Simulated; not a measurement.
# Pt8Y4, LDA with spin-orbit coupling: a self-consistent calculation at fixed positions

Program: an electronic-structure code (development build), plane waves with its own PAW datasets. The cell is a known structure type with other elements put in, at an estimated volume. It was generated, and needn't be a real material.

## Input

Lengths are in Å, energies in eV and positions fractional. Keys for the starting density, mixing and convergence are left out.

```yaml
crystal:
  lattice:
    - [5.911249, 0.0, 0.0]
    - [0.0, 4.373442, 0.0]
    - [0.0, 0.0, 8.408975]
  atoms:
    - { symbol: Pt, position: [0.04, 0.25, 0.21] }
    - { symbol: Pt, position: [0.46, 0.75, 0.71] }
    - { symbol: Pt, position: [0.54, 0.25, 0.29] }
    - { symbol: Pt, position: [0.96, 0.75, 0.79] }
    - { symbol: Pt, position: [0.17, 0.25, 0.57] }
    - { symbol: Pt, position: [0.33, 0.75, 0.07] }
    - { symbol: Pt, position: [0.67, 0.25, 0.93] }
    - { symbol: Pt, position: [0.83, 0.75, 0.43] }
    - { symbol: "Y", position: [0.71, 0.25, 0.61] }
    - { symbol: "Y", position: [0.79, 0.75, 0.11] }
    - { symbol: "Y", position: [0.21, 0.25, 0.89] }
    - { symbol: "Y", position: [0.29, 0.75, 0.39] }
kpoints:
  mp_grid: { grid: [3, 4, 2], shift: [0.0, 0.0, 0.0] }
magnetization:
  noncollinear: true
  spin_orbit: true
scf:
  occupations: { method: fermi_dirac }
hamiltonian:
  pseudopotentials: { kind: paw_fr }
  xc: lda
basis:
  ecutwfc: 420
```

## Result

- Free energy: -113220.7749 eV per cell, -9435.0646 eV per atom (its zero depends on the PAW datasets)
- Energy extrapolated to zero smearing: -113220.7016 eV per cell
- Valence electrons: 188
- k-points at the start of the run: 12
- Spin: spinor wavefunctions, with every site's spin moment under 0.01 μB

Electrons near each atom are the smooth valence density's integral over a sphere (radii in Å: Pt 1.40, Y 1.40). The spheres may overlap, only waves up to 11 Å⁻¹ are summed, and the values aren't ionic charges.

| Atom | Electrons |
|---|---|
| Pt 1 | 16.96 |
| Pt 2 | 16.96 |
| Pt 3 | 16.96 |
| Pt 4 | 16.96 |
| Pt 5 | 17.05 |
| Pt 6 | 17.05 |
| Pt 7 | 17.05 |
| Pt 8 | 17.05 |
| Y 9 | 9.25 |
| Y 10 | 9.25 |
| Y 11 | 9.25 |
| Y 12 | 9.25 |

Long-wave Fourier components of the smooth valence density, as its integral over the cell times exp(-iG·r), in electrons:

| h k l | d, Å | Re | Im |
|---|---|---|---|
| 1 0 1 | 4.836 | -5.34 | 0.00 |
| 1 0 -1 | 4.836 | -5.34 | 0.00 |
| 0 0 2 | 4.205 | -7.64 | 0.00 |
| 0 1 1 | 3.880 | -11.2 | 0.00 |
| 0 1 -1 | 3.880 | 11.2 | 0.00 |
| 1 0 2 | 3.426 | -15.4 | 0.00 |
| 1 0 -2 | 3.426 | 15.4 | 0.00 |
| 1 1 1 | 3.244 | 16.8 | 0.00 |
| 1 1 -1 | 3.244 | 16.8 | 0.00 |
| 1 -1 1 | 3.244 | -16.8 | 0.00 |
| 1 -1 -1 | 3.244 | -16.8 | 0.00 |
| 2 0 0 | 2.956 | -3.68 | 0.00 |
| 2 0 1 | 2.788 | 1.73 | 0.00 |
| 2 0 -1 | 2.788 | -1.73 | 0.00 |

This state isn't known to be the ground state.
